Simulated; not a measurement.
# Rh2Ga6, r2SCAN: a self-consistent calculation at fixed positions

Program: an electronic-structure code (development build), plane waves with its own PAW datasets. The cell matches entry 3000399 of the Crystallography Open Database, at 1.041 times its volume per atom.

## Input

Lengths are in Å, energies in eV and positions fractional. Keys for the starting density, mixing and convergence are left out.

```yaml
crystal:
  lattice:
    - [3.254523, 0.0, 0.0]
    - [1.627262, -4.644556, 0.0]
    - [0.0, 0.0, -8.571143]
  atoms:
    - { symbol: Rh, position: [0.2357, 0.5286, 0.636] }
    - { symbol: Rh, position: [0.7643, 0.4714, 0.136] }
    - { symbol: Ga, position: [0.636, 0.728, 0.419] }
    - { symbol: Ga, position: [0.364, 0.272, 0.919] }
    - { symbol: Ga, position: [0.9507, 0.0986, 0.642] }
    - { symbol: Ga, position: [0.0493, 0.9014, 0.142] }
    - { symbol: Ga, position: [0.6329, 0.7342, 0.841] }
    - { symbol: Ga, position: [0.3671, 0.2658, 0.341] }
kpoints:
  mp_grid: { grid: [6, 4, 2], shift: [0.0, 0.5, 0.5] }
magnetization:
  spin_polarized: false
scf:
  occupations: { method: fermi_dirac, width: 0.0159 }
  lower_state_search: "off"
hamiltonian:
  pseudopotentials: { kind: paw }
  xc: r2scan
basis:
  ecutwfc: 500
```

## Result

- Free energy: -35575.5906 eV per cell, -4446.9488 eV per atom (its zero depends on the PAW datasets)
- Energy extrapolated to zero smearing: -35575.5898 eV per cell
- Valence electrons: 112
- k-points at the start of the run: 12
- Spin: not polarised

Electrons near each atom are the smooth valence density's integral over a sphere (radii in Å: Rh 1.40, Ga 1.40). The spheres may overlap, only waves up to 11 Å⁻¹ are summed, and the values aren't ionic charges.

| Atom | Electrons |
|---|---|
| Rh 1 | 16.48 |
| Rh 2 | 16.48 |
| Ga 3 | 12.12 |
| Ga 4 | 12.12 |
| Ga 5 | 12.00 |
| Ga 6 | 12.00 |
| Ga 7 | 12.13 |
| Ga 8 | 12.13 |

Long-wave Fourier components of the smooth valence density, as the integral over the cell of the density times exp(-iG·r), in electrons:

| h k l | d, Å | Re | Im |
|---|---|---|---|
| 0 1 0 | 4.645 | -14.8 | 0.00 |
| 0 0 2 | 4.286 | -5.86 | -9.95 |
| 0 1 1 | 4.084 | -1.54 | -2.32 |
| 0 1 -1 | 4.084 | 1.54 | -2.32 |
| 0 1 2 | 3.150 | -0.74 | 3.18 |
| 0 1 -2 | 3.150 | -0.74 | -3.18 |
| 1 0 0 | 3.071 | -5.05 | 0.00 |
| 1 1 0 | 3.071 | -5.05 | 0.00 |
| 1 0 1 | 2.891 | 6.90 | 5.65 |
| 1 0 -1 | 2.891 | -6.90 | 5.65 |
| 1 1 1 | 2.891 | -6.90 | -5.64 |
| 1 1 -1 | 2.891 | 6.90 | -5.64 |
| 1 0 2 | 2.497 | -4.60 | -35.8 |
| 1 0 -2 | 2.497 | -4.60 | 35.8 |

This state isn't known to be the ground state.
